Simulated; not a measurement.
# Sb4Nd3Pt7, r2SCAN: a self-consistent calculation at fixed positions

Program: an electronic-structure code (development build), plane waves with its own PAW datasets. The cell is strained, with displaced atoms. It was generated, and needn't be a real material.

## Input

Lengths are in Å, energies in eV and positions fractional. Keys for the starting density, mixing and convergence are left out.

```yaml
crystal:
  lattice:
    - [0.015093, 4.202057, -0.01778]
    - [8.048415, -2.07213, 0.001788]
    - [-1.74282, 2.128093, -7.867545]
  atoms:
    - { symbol: Sb, position: [0.37615, 0.138, 0.404384] }
    - { symbol: Sb, position: [0.628113, 0.860304, 0.586944] }
    - { symbol: Nd, position: [0.163881, 0.654515, 0.313236] }
    - { symbol: Nd, position: [0.822063, 0.338313, 0.691419] }
    - { symbol: Nd, position: [0.501644, 0.999474, 0.001285] }
    - { symbol: Pt, position: [0.157016, 0.067679, 0.732411] }
    - { symbol: Pt, position: [0.833613, 0.934702, 0.275399] }
    - { symbol: Pt, position: [0.382951, 0.597709, 0.841971] }
    - { symbol: Pt, position: [0.632854, 0.399352, 0.141322] }
    - { symbol: Pt, position: [0.007186, 0.712606, 0.685963] }
    - { symbol: Pt, position: [0.00021, 0.289706, 0.316325] }
    - { symbol: Pt, position: [0.493352, 0.50133, 0.499141] }
    - { symbol: Sb, position: [0.177283, 0.316431, 0.971774] }
    - { symbol: Sb, position: [0.821047, 0.677963, 0.023463] }
kpoints:
  mp_grid: { grid: [5, 3, 3], shift: [0.0, 0.0, 0.5] }
magnetization:
  spin_polarized: false
scf:
  occupations: { method: gaussian, width: 0.1571 }
  lower_state_search: standard
hamiltonian:
  pseudopotentials: { kind: paw }
  xc: r2scan
basis:
  ecutwfc: 500
```

## Result

- Free energy: -135793.1748 eV per cell, -9699.5125 eV per atom (its zero depends on the PAW datasets)
- Energy extrapolated to zero smearing: -135792.8803 eV per cell
- Valence electrons: 228
- k-points at the start of the run: 23
- Spin: not polarised

Electrons near each atom are the smooth valence density's integral over a sphere (radii in Å: Sb 1.40, Nd 1.40, Pt 1.40). The spheres may overlap, only waves up to 11 Å⁻¹ are summed, and the values aren't ionic charges.

| Atom | Electrons |
|---|---|
| Sb 1 | 13.38 |
| Sb 2 | 13.37 |
| Nd 3 | 11.66 |
| Nd 4 | 11.65 |
| Nd 5 | 11.52 |
| Pt 6 | 17.26 |
| Pt 7 | 17.25 |
| Pt 8 | 17.37 |
| Pt 9 | 17.39 |
| Pt 10 | 17.27 |
| Pt 11 | 17.26 |
| Pt 12 | 17.13 |
| Sb 13 | 13.60 |
| Sb 14 | 13.52 |

Long-wave Fourier components of the smooth valence density, as its integral over the cell times exp(-iG·r), in electrons:

| h k l | d, Å | Re | Im |
|---|---|---|---|
| 0 1 0 | 7.865 | -16.3 | -0.66 |
| 0 0 1 | 7.860 | -7.68 | 0.95 |
| 0 1 -1 | 6.281 | 10.8 | -0.83 |
| 0 1 1 | 5.040 | -27.7 | -2.59 |
| 1 0 0 | 3.985 | 2.51 | 0.91 |
| 1 -1 1 | 3.985 | 2.86 | -0.94 |
| 0 2 0 | 3.932 | 0.32 | -0.77 |
| 0 0 2 | 3.930 | -13.4 | 2.17 |
| 1 0 1 | 3.894 | 18.8 | 1.02 |
| 0 2 -1 | 3.868 | -23.0 | 1.31 |
| 0 1 -2 | 3.866 | -25.6 | -1.04 |
| 1 -1 0 | 3.863 | 22.2 | 0.85 |
| 1 1 0 | 3.310 | -5.39 | -0.09 |
| 1 -1 2 | 3.309 | -19.5 | 1.21 |

This state isn't known to be the ground state.
